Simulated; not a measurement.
# O2Sb4Ba4Mn4, PBE: a self-consistent calculation at fixed positions

Program: an electronic-structure code (development build), plane waves with its own PAW datasets. The cell matches entry 7221468 of the Crystallography Open Database, at 1.035 times its volume per atom.

## Input

Lengths are in Å, energies in eV and positions fractional. Keys for the starting density, mixing and convergence are left out.

```yaml
crystal:
  lattice:
    - [4.764276, 0.0, 0.0]
    - [-2.382138, 4.125985, 0.0]
    - [0.0, 0.0, 20.270934]
  atoms:
    - { symbol: O, position: [0.3333, 0.6667, 0.75] }
    - { symbol: O, position: [0.6666, 0.3333, 0.25] }
    - { symbol: Sb, position: [0.3333, 0.6667, 0.3873] }
    - { symbol: Sb, position: [0.6666, 0.3333, 0.8873] }
    - { symbol: Sb, position: [0.3333, 0.6667, 0.1127] }
    - { symbol: Sb, position: [0.6667, 0.3334, 0.6127] }
    - { symbol: Ba, position: [0.0, 0.0, 0.25] }
    - { symbol: Ba, position: [0.0, 0.0, 0.75] }
    - { symbol: Ba, position: [0.0, 0.0, 0.0] }
    - { symbol: Ba, position: [0.0, 0.0, 0.5] }
    - { symbol: Mn, position: [0.3333, 0.6667, 0.6495] }
    - { symbol: Mn, position: [0.6666, 0.3333, 0.1495] }
    - { symbol: Mn, position: [0.3333, 0.6667, 0.8505] }
    - { symbol: Mn, position: [0.6667, 0.3334, 0.3505] }
kpoints:
  mp_grid: { grid: [4, 4, 1], shift: [0.0, 0.0, 0.0] }
magnetization:
  spin_polarized: false
scf:
  occupations: { method: fermi_dirac }
  lower_state_search: "off"
hamiltonian:
  pseudopotentials: { kind: paw }
  xc: pbe
basis:
  ecutwfc: 420
```

## Result

- Free energy: -66467.7858 eV per cell, -4747.6990 eV per atom (its zero depends on the PAW datasets)
- Energy extrapolated to zero smearing: -66467.3276 eV per cell
- Valence electrons: 172
- k-points at the start of the run: 10
- Spin: not polarised

Electrons near each atom are the smooth valence density's integral over a sphere (radii in Å: O 0.95, Sb 1.40, Ba 1.40, Mn 1.40). The spheres may overlap, only waves up to 11 Å⁻¹ are summed, and the values aren't ionic charges.

| Atom | Electrons |
|---|---|
| O 1 | 5.57 |
| O 2 | 5.57 |
| Sb 3 | 13.10 |
| Sb 4 | 13.10 |
| Sb 5 | 13.10 |
| Sb 6 | 13.10 |
| Ba 7 | 7.38 |
| Ba 8 | 7.38 |
| Ba 9 | 7.34 |
| Ba 10 | 7.34 |
| Mn 11 | 14.20 |
| Mn 12 | 14.20 |
| Mn 13 | 14.20 |
| Mn 14 | 14.20 |

Long-wave Fourier components of the smooth valence density, as its integral over the cell times exp(-iG·r), in electrons:

| h k l | d, Å | Re | Im |
|---|---|---|---|
| 0 0 2 | 10.136 | -20.5 | 0.00 |
| 0 0 4 | 5.068 | -52.1 | 0.00 |
| 0 1 0 | 4.126 | -30.1 | 0.01 |
| 1 0 0 | 4.126 | -30.1 | -0.01 |
| 1 -1 0 | 4.126 | -30.1 | -0.02 |
| 0 1 1 | 4.043 | -17.9 | 0.00 |
| 0 1 -1 | 4.043 | 17.9 | -0.01 |
| 1 0 1 | 4.043 | 17.9 | 0.00 |
| 1 0 -1 | 4.043 | -17.9 | -0.01 |
| 1 -1 1 | 4.043 | -17.9 | -0.01 |
| 1 -1 -1 | 4.043 | 17.9 | 0.01 |
| 0 1 2 | 3.821 | 8.76 | 0.00 |
| 0 1 -2 | 3.821 | 8.76 | 0.00 |
| 1 0 2 | 3.821 | 8.76 | 0.00 |

This state isn't known to be the ground state.
